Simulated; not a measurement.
# As4Se8, PBE: a self-consistent calculation at fixed positions

Program: an electronic-structure code (development build), plane waves with its own PAW datasets. The cell is a known structure type with other elements put in, then strained and with its atoms displaced. It was generated, and needn't be a real material.

## Input

Lengths are in Å, energies in eV and positions fractional. Keys for the starting density, mixing and convergence are left out.

```yaml
crystal:
  lattice:
    - [6.304255, 0.000874, -0.012347]
    - [0.000874, 6.331343, -0.0072]
    - [-0.012347, -0.0072, 6.311388]
  atoms:
    - { symbol: As, position: [0.970846, 0.022817, 0.999739] }
    - { symbol: As, position: [0.532799, 0.014102, 0.493779] }
    - { symbol: As, position: [0.48305, 0.496208, 0.998997] }
    - { symbol: As, position: [0.996542, 0.481481, 0.534581] }
    - { symbol: Se, position: [0.376625, 0.381604, 0.415618] }
    - { symbol: Se, position: [0.148629, 0.640179, 0.888365] }
    - { symbol: Se, position: [0.903948, 0.116279, 0.620905] }
    - { symbol: Se, position: [0.613194, 0.896545, 0.111216] }
    - { symbol: Se, position: [0.587278, 0.651143, 0.661187] }
    - { symbol: Se, position: [0.920789, 0.392285, 0.071515] }
    - { symbol: Se, position: [0.126143, 0.873816, 0.388383] }
    - { symbol: Se, position: [0.369177, 0.126791, 0.893947] }
kpoints:
  mp_grid: { grid: [3, 3, 3], shift: [0.5, 0.5, 0.5] }
magnetization:
  spin_polarized: false
scf:
  occupations: { method: fermi_dirac, width: 0.0641 }
  lower_state_search: "off"
hamiltonian:
  pseudopotentials: { kind: paw }
  xc: pbe
basis:
  ecutwfc: 420
```

## Result

- Free energy: -63173.3069 eV per cell, -5264.4422 eV per atom (its zero depends on the PAW datasets)
- Energy extrapolated to zero smearing: -63173.2632 eV per cell
- Valence electrons: 188
- k-points at the start of the run: 14
- Spin: not polarised

Electrons near each atom are the smooth valence density's integral over a sphere (radii in Å: As 1.40, Se 1.40). The spheres may overlap, only waves up to 11 Å⁻¹ are summed, and the values aren't ionic charges.

| Atom | Electrons |
|---|---|
| As 1 | 14.05 |
| As 2 | 13.95 |
| As 3 | 14.02 |
| As 4 | 13.85 |
| Se 5 | 14.95 |
| Se 6 | 15.09 |
| Se 7 | 15.12 |
| Se 8 | 15.04 |
| Se 9 | 15.05 |
| Se 10 | 15.04 |
| Se 11 | 14.89 |
| Se 12 | 14.98 |

Long-wave Fourier components of the smooth valence density, as its integral over the cell times exp(-iG·r), in electrons:

| h k l | d, Å | Re | Im |
|---|---|---|---|
| 0 1 0 | 6.331 | 2.88 | -1.85 |
| 0 0 1 | 6.311 | 5.12 | 10.7 |
| 1 0 0 | 6.304 | 0.00 | -6.52 |
| 0 1 -1 | 4.475 | -2.12 | 6.56 |
| 1 0 -1 | 4.469 | 1.41 | 0.30 |
| 1 1 0 | 4.468 | 0.17 | 3.30 |
| 1 -1 0 | 4.467 | -0.51 | 15.3 |
| 0 1 1 | 4.465 | -2.96 | -5.30 |
| 1 0 1 | 4.452 | 0.12 | 1.45 |
| 1 1 -1 | 3.654 | -2.16 | -6.79 |
| 1 -1 -1 | 3.648 | 8.22 | -0.79 |
| 1 -1 1 | 3.644 | -0.40 | 4.92 |
| 1 1 1 | 3.639 | 10.1 | -0.36 |
| 0 2 0 | 3.166 | 41.7 | -1.68 |

This state isn't known to be the ground state.
